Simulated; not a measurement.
# SnF2N2H4, a composed functional: a self-consistent calculation at fixed positions

Program: an electronic-structure code (development build), plane waves with its own PAW datasets. The cell matches entry 1519014 of the Crystallography Open Database, at 1.012 times its volume per atom.

## Input

Lengths are in Å, energies in eV and positions fractional. Keys for the starting density, mixing and convergence are left out.

```yaml
crystal:
  lattice:
    - [0.0, 3.273057, 0.0]
    - [5.386582, -1.636528, 0.0]
    - [1.375383, 0.0, -4.88884]
  atoms:
    - { symbol: Sn, position: [0.0, 0.0, 0.0] }
    - { symbol: F, position: [0.8812, 0.7624, 0.7537] }
    - { symbol: F, position: [0.1188, 0.2376, 0.2463] }
    - { symbol: "N", position: [0.6067, 0.2134, 0.7706] }
    - { symbol: "N", position: [0.3933, 0.7866, 0.2294] }
    - { symbol: H, position: [0.61, 0.22, 0.566] }
    - { symbol: H, position: [0.39, 0.78, 0.434] }
    - { symbol: H, position: [0.701, 0.402, 0.7762] }
    - { symbol: H, position: [0.299, 0.598, 0.2238] }
kpoints:
  mp_grid: { grid: [6, 4, 4], shift: [0.0, 0.5, 0.5] }
magnetization:
  spin_polarized: false
scf:
  occupations: { method: fermi_dirac, width: 0.0235 }
  lower_state_search: "off"
hamiltonian:
  pseudopotentials: { kind: paw }
  xc:
    exchange: { pbe: { weight: 1.0, kappa: 0.846, mu: 0.2331 } }
    correlation: pbe
basis:
  ecutwfc: 420
```

## Result

- Free energy: -8492.9281 eV per cell, -943.6587 eV per atom (its zero depends on the PAW datasets)
- Energy extrapolated to zero smearing: -8492.9281 eV per cell
- Valence electrons: 42
- k-points at the start of the run: 48
- Spin: not polarised

Electrons near each atom are the smooth valence density's integral over a sphere (radii in Å: Sn 1.40, F 0.96, N 1.02, H 0.66). The spheres may overlap, only waves up to 11 Å⁻¹ are summed, and the values aren't ionic charges.

| Atom | Electrons |
|---|---|
| Sn 1 | 12.65 |
| F 2 | 6.72 |
| F 3 | 6.72 |
| N 4 | 5.35 |
| N 5 | 5.35 |
| H 6 | 0.92 |
| H 7 | 0.92 |
| H 8 | 0.94 |
| H 9 | 0.94 |

Long-wave Fourier components of the smooth valence density, as its integral over the cell times exp(-iG·r), in electrons:

| h k l | d, Å | Re | Im |
|---|---|---|---|
| 0 1 0 | 5.185 | 13.2 | 0.00 |
| 0 0 1 | 4.889 | 11.2 | 0.00 |
| 0 1 1 | 4.164 | 6.90 | 0.00 |
| 0 1 -1 | 3.156 | 11.3 | 0.00 |
| 1 0 0 | 3.121 | 9.73 | 0.00 |
| 1 -1 0 | 3.121 | 9.73 | 0.00 |
| 1 0 1 | 2.734 | -4.66 | 0.00 |
| 1 -1 -1 | 2.734 | -4.66 | 0.00 |
| 0 2 1 | 2.600 | 7.54 | 0.00 |
| 0 2 0 | 2.593 | -8.97 | 0.00 |
| 1 0 -1 | 2.539 | 18.6 | 0.00 |
| 1 -1 1 | 2.539 | 18.6 | 0.00 |
| 0 1 2 | 2.486 | 6.15 | 0.00 |
| 0 0 2 | 2.444 | -8.75 | 0.00 |

This state isn't known to be the ground state.
